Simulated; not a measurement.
# Au2Sb4La2, a composed functional: a self-consistent calculation at fixed positions

Program: an electronic-structure code (development build), plane waves with its own PAW datasets. The cell is strained, with displaced atoms. It was generated, and needn't be a real material.

## Input

Lengths are in Å, energies in eV and positions fractional. Keys for the starting density, mixing and convergence are left out.

```yaml
crystal:
  lattice:
    - [4.382507, 0.044134, -0.077266]
    - [0.044134, 4.430944, -0.018533]
    - [-0.181703, -0.043584, 10.360771]
  atoms:
    - { symbol: Au, position: [0.757258, 0.262997, 0.994542] }
    - { symbol: Au, position: [0.305178, 0.717686, 0.024813] }
    - { symbol: Sb, position: [0.293672, 0.238772, 0.160325] }
    - { symbol: Sb, position: [0.749125, 0.768763, 0.830215] }
    - { symbol: La, position: [0.302267, 0.31711, 0.766084] }
    - { symbol: La, position: [0.757885, 0.771294, 0.237807] }
    - { symbol: Sb, position: [0.726383, 0.234276, 0.509021] }
    - { symbol: Sb, position: [0.238066, 0.732529, 0.502236] }
kpoints:
  mp_grid: { grid: [4, 4, 2], shift: [0.0, 0.5, 0.0] }
magnetization:
  spin_polarized: false
scf:
  occupations: { method: fermi_dirac }
  lower_state_search: "off"
hamiltonian:
  pseudopotentials: { kind: paw }
  xc: { exchange: r2scan, correlation: pbe }
basis:
  ecutwfc: 500
```

## Result

- Free energy: -64851.7945 eV per cell, -8106.4743 eV per atom (its zero depends on the PAW datasets)
- Energy extrapolated to zero smearing: -64851.7641 eV per cell
- Valence electrons: 120
- k-points at the start of the run: 16
- Spin: not polarised

Electrons near each atom are the smooth valence density's integral over a sphere (radii in Å: Au 1.40, Sb 1.40, La 1.40). The spheres may overlap, only waves up to 11 Å⁻¹ are summed, and the values aren't ionic charges.

| Atom | Electrons |
|---|---|
| Au 1 | 18.03 |
| Au 2 | 18.10 |
| Sb 3 | 13.42 |
| Sb 4 | 13.31 |
| La 5 | 8.28 |
| La 6 | 8.25 |
| Sb 7 | 13.07 |
| Sb 8 | 13.08 |

Long-wave Fourier components of the smooth valence density, as its integral over the cell times exp(-iG·r), in electrons:

| h k l | d, Å | Re | Im |
|---|---|---|---|
| 0 0 1 | 10.356 | 23.9 | -0.77 |
| 0 0 2 | 5.178 | 28.9 | -5.86 |
| 0 1 0 | 4.430 | -4.07 | 0.19 |
| 1 0 0 | 4.380 | -10.2 | 1.55 |
| 1 0 -1 | 4.086 | 4.78 | -0.23 |
| 0 1 -1 | 4.085 | 1.19 | 1.31 |
| 0 1 1 | 4.062 | -7.39 | -3.46 |
| 1 0 1 | 3.984 | -15.2 | 1.61 |
| 0 0 3 | 3.452 | -17.2 | -4.21 |
| 1 0 -2 | 3.403 | 17.1 | -3.82 |
| 0 1 -2 | 3.379 | 8.10 | -2.65 |
| 0 1 2 | 3.353 | -14.6 | -1.65 |
| 1 0 2 | 3.288 | -20.3 | 3.25 |
| 1 1 0 | 3.146 | 16.8 | 7.30 |

This state isn't known to be the ground state.
